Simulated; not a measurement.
# Pb2Se2Cl6, Hartree-Fock: a self-consistent calculation at fixed positions

Program: an electronic-structure code (development build), plane waves with its own PAW datasets. The cell is a known structure type with other elements put in, at an estimated volume. It was generated, and needn't be a real material.

## Input

Lengths are in Å, energies in eV and positions fractional. Keys for the starting density, mixing and convergence are left out.

```yaml
crystal:
  lattice:
    - [5.553087, 0.0, 0.0]
    - [0.0, 6.738573, 0.0]
    - [-2.309095, 0.0, 7.771975]
  atoms:
    - { symbol: Pb, position: [0.6386, 0.25, 0.3011] }
    - { symbol: Pb, position: [0.3614, 0.75, 0.6989] }
    - { symbol: Se, position: [0.0847, 0.75, 0.1634] }
    - { symbol: Se, position: [0.9153, 0.25, 0.8366] }
    - { symbol: Cl, position: [0.704, 0.75, 0.124] }
    - { symbol: Cl, position: [0.296, 0.25, 0.876] }
    - { symbol: Cl, position: [0.199, 0.512, 0.338] }
    - { symbol: Cl, position: [0.801, 0.012, 0.662] }
    - { symbol: Cl, position: [0.801, 0.488, 0.662] }
    - { symbol: Cl, position: [0.199, 0.988, 0.338] }
kpoints:
  mp_grid: { grid: [2, 2, 2], shift: [0, 0, 0] }
magnetization:
  spin_polarized: false
scf:
  occupations: { method: fermi_dirac }
hamiltonian:
  pseudopotentials: { kind: paw }
  xc: hf
basis:
  ecutwfc: 420
```

## Result

The hybrid ran on the mesh above. Its free energy and density were then corrected to a 4×3×3 mesh, by adding the change that a PBE run showed between the two meshes.

- Free energy: -40778.2871 eV per cell, -4077.8287 eV per atom (its zero depends on the PAW datasets)
- Valence electrons: 102
- k-points at the start of the run: 8
- Spin: not polarised

Electrons near each atom are the smooth valence density's integral over a sphere (radii in Å: Pb 1.40, Se 1.40, Cl 1.28). The spheres may overlap, only waves up to 11 Å⁻¹ are summed, and the values aren't ionic charges.

| Atom | Electrons |
|---|---|
| Pb 1 | 11.63 |
| Pb 2 | 11.63 |
| Se 3 | 15.56 |
| Se 4 | 15.56 |
| Cl 5 | 6.41 |
| Cl 6 | 6.41 |
| Cl 7 | 6.38 |
| Cl 8 | 6.38 |
| Cl 9 | 6.38 |
| Cl 10 | 6.38 |

Long-wave Fourier components of the smooth valence density, as its integral over the cell times exp(-iG·r), in electrons:

| h k l | d, Å | Re | Im |
|---|---|---|---|
| 0 0 1 | 7.772 | 3.28 | 0.00 |
| 1 0 0 | 5.323 | 13.5 | 0.00 |
| 1 0 -1 | 5.125 | 17.3 | 0.00 |
| 0 1 1 | 5.091 | 12.0 | 0.00 |
| 0 1 -1 | 5.091 | -12.0 | 0.00 |
| 1 1 0 | 4.177 | 19.5 | 0.00 |
| 1 -1 0 | 4.177 | -19.5 | 0.00 |
| 1 1 -1 | 4.079 | -33.5 | 0.00 |
| 1 -1 -1 | 4.079 | 33.5 | 0.00 |
| 1 0 1 | 3.904 | 3.82 | 0.00 |
| 0 0 2 | 3.886 | -33.8 | 0.00 |
| 1 0 -2 | 3.677 | -7.60 | 0.00 |
| 1 1 1 | 3.378 | 21.8 | 0.00 |
| 1 -1 1 | 3.378 | -21.8 | 0.00 |

This state isn't known to be the ground state.
